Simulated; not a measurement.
# F6SiK2, PBE: a self-consistent calculation at fixed positions

Program: an electronic-structure code (development build), plane waves with its own PAW datasets. The cell is strained, with displaced atoms. It was generated, and needn't be a real material.

## Input

Lengths are in Å, energies in eV and positions fractional. Keys for the starting density, mixing and convergence are left out.

```yaml
crystal:
  lattice:
    - [0.001259, 4.195025, 3.902161]
    - [4.037082, -0.053468, 3.956888]
    - [3.978791, 4.19146, 0.004824]
  atoms:
    - { symbol: F, position: [0.793523, 0.203241, 0.207602] }
    - { symbol: F, position: [0.208858, 0.799881, 0.199426] }
    - { symbol: F, position: [0.217121, 0.791038, 0.780608] }
    - { symbol: F, position: [0.797774, 0.212786, 0.784992] }
    - { symbol: F, position: [0.20455, 0.210617, 0.797373] }
    - { symbol: F, position: [0.786982, 0.809172, 0.210249] }
    - { symbol: Si, position: [0.996967, 0.998014, 0.999626] }
    - { symbol: K, position: [0.263656, 0.238386, 0.252757] }
    - { symbol: K, position: [0.746539, 0.754127, 0.759096] }
kpoints:
  mp_grid: { grid: [4, 4, 4], shift: [0.5, 0.5, 0.5] }
magnetization:
  spin_polarized: false
scf:
  occupations: { method: fermi_dirac }
  lower_state_search: "off"
hamiltonian:
  pseudopotentials: { kind: paw }
  xc: pbe
basis:
  ecutwfc: 420
```

## Result

- Free energy: -8572.7798 eV per cell, -952.5311 eV per atom (its zero depends on the PAW datasets)
- Energy extrapolated to zero smearing: -8572.7798 eV per cell
- Valence electrons: 64
- k-points at the start of the run: 32
- Spin: not polarised

Electrons near each atom are the smooth valence density's integral over a sphere (radii in Å: F 0.96, Si 1.40, K 1.40). The spheres may overlap, only waves up to 11 Å⁻¹ are summed, and the values aren't ionic charges.

| Atom | Electrons |
|---|---|
| F 1 | 6.83 |
| F 2 | 6.79 |
| F 3 | 6.79 |
| F 4 | 6.78 |
| F 5 | 6.83 |
| F 6 | 6.87 |
| Si 7 | 8.63 |
| K 8 | 7.82 |
| K 9 | 7.82 |

Long-wave Fourier components of the smooth valence density, as its integral over the cell times exp(-iG·r), in electrons:

| h k l | d, Å | Re | Im |
|---|---|---|---|
| 0 1 0 | 4.736 | 13.6 | -0.32 |
| 1 1 1 | 4.656 | 12.3 | -0.15 |
| 1 0 0 | 4.649 | 11.1 | -0.05 |
| 0 0 1 | 4.645 | 12.0 | 0.20 |
| 1 0 1 | 4.219 | 3.34 | 0.70 |
| 0 1 1 | 4.007 | 3.06 | -1.35 |
| 1 1 0 | 3.927 | 3.48 | -0.41 |
| 1 -1 0 | 2.926 | 2.74 | 0.74 |
| 0 1 -1 | 2.892 | 3.11 | 1.57 |
| 1 1 2 | 2.886 | 2.53 | -2.59 |
| 2 1 1 | 2.857 | 2.87 | -0.24 |
| 1 2 1 | 2.825 | 3.10 | -0.03 |
| 1 0 -1 | 2.784 | 2.14 | -0.46 |
| 1 -1 1 | 2.537 | -1.51 | -0.25 |

This state isn't known to be the ground state.
